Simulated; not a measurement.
# Si2Tm2Al, r2SCAN: a self-consistent calculation at fixed positions

Program: an electronic-structure code (development build), plane waves with its own PAW datasets. The cell is a known structure type with other elements put in, at an estimated volume. It was generated, and needn't be a real material.

## Input

Lengths are in Å, energies in eV and positions fractional. Keys for the starting density, mixing and convergence are left out.

```yaml
crystal:
  lattice:
    - [0.0, 0.0, 4.01921001]
    - [4.27322817, -2.86535278, 2.0096045]
    - [4.27322817, 2.86535278, -2.0096045]
  atoms:
    - { symbol: Si, position: [0.79, 0.71, 0.29] }
    - { symbol: Si, position: [0.21, 0.29, 0.71] }
    - { symbol: Tm, position: [0.5, 0.71218, 0.71218], spin: 2.0 }
    - { symbol: Tm, position: [0.5, 0.28782, 0.28782], spin: 2.0 }
    - { symbol: Al, position: [0.0, 0.0, 0.0] }
kpoints:
  mp_grid: { grid: [6, 4, 4], shift: [0.5, 0.5, 0.5] }
magnetization:
  spin_polarized: true
scf:
  occupations: { method: gaussian, width: 0.0102 }
hamiltonian:
  pseudopotentials: { kind: paw }
  xc: r2scan
basis:
  ecutwfc: 500
```

## Result

- Free energy: -27667.5450 eV per cell, -5533.5090 eV per atom (its zero depends on the PAW datasets)
- Energy extrapolated to zero smearing: -27667.5449 eV per cell
- Valence electrons: 57
- k-points at the start of the run: 48 (the crystal's symmetry wasn't imposed)
- Spin: collinear
- Total spin moment of the cell: about 3.5 μB

Electrons near each atom are the smooth valence density's integral over a sphere (radii in Å: Si 1.40, Tm 1.40, Al 1.40). The spheres may overlap, only waves up to 11 Å⁻¹ are summed, and the values aren't ionic charges. The spin moments are the program's own, from other spheres that don't overlap.

| Atom | Electrons | Spin moment, μB |
|---|---|---|
| Si 1 | 3.51 | -0.01 |
| Si 2 | 3.51 | -0.01 |
| Tm 3 | 20.82 | 1.75 |
| Tm 4 | 20.82 | 1.75 |
| Al 5 | 2.14 | -0.01 |

Long-wave Fourier components of the smooth valence density, as its integral over the cell times exp(-iG·r), in electrons:

| h k l | d, Å | Re | Im |
|---|---|---|---|
| 0 0 1 | 4.760 | -8.69 | 0.00 |
| 0 1 0 | 4.760 | -8.70 | 0.00 |
| 0 1 1 | 4.273 | -27.2 | 0.00 |
| 1 0 -1 | 3.637 | 5.66 | 0.00 |
| 1 1 0 | 3.637 | 5.66 | 0.00 |
| 1 0 0 | 3.291 | -31.5 | 0.00 |
| 1 1 -1 | 3.291 | -31.5 | 0.00 |
| 0 1 -1 | 2.865 | 29.1 | 0.00 |
| 1 1 1 | 2.607 | 26.0 | 0.00 |
| 1 -1 -1 | 2.607 | 25.9 | 0.00 |
| 1 0 -2 | 2.607 | 25.9 | 0.00 |
| 1 2 0 | 2.607 | 25.9 | 0.00 |
| 0 1 2 | 2.551 | 18.2 | 0.00 |
| 0 2 1 | 2.551 | 18.2 | 0.00 |

This state isn't known to be the ground state. An open f shell has many self-consistent states, and a run often ends in a higher one.
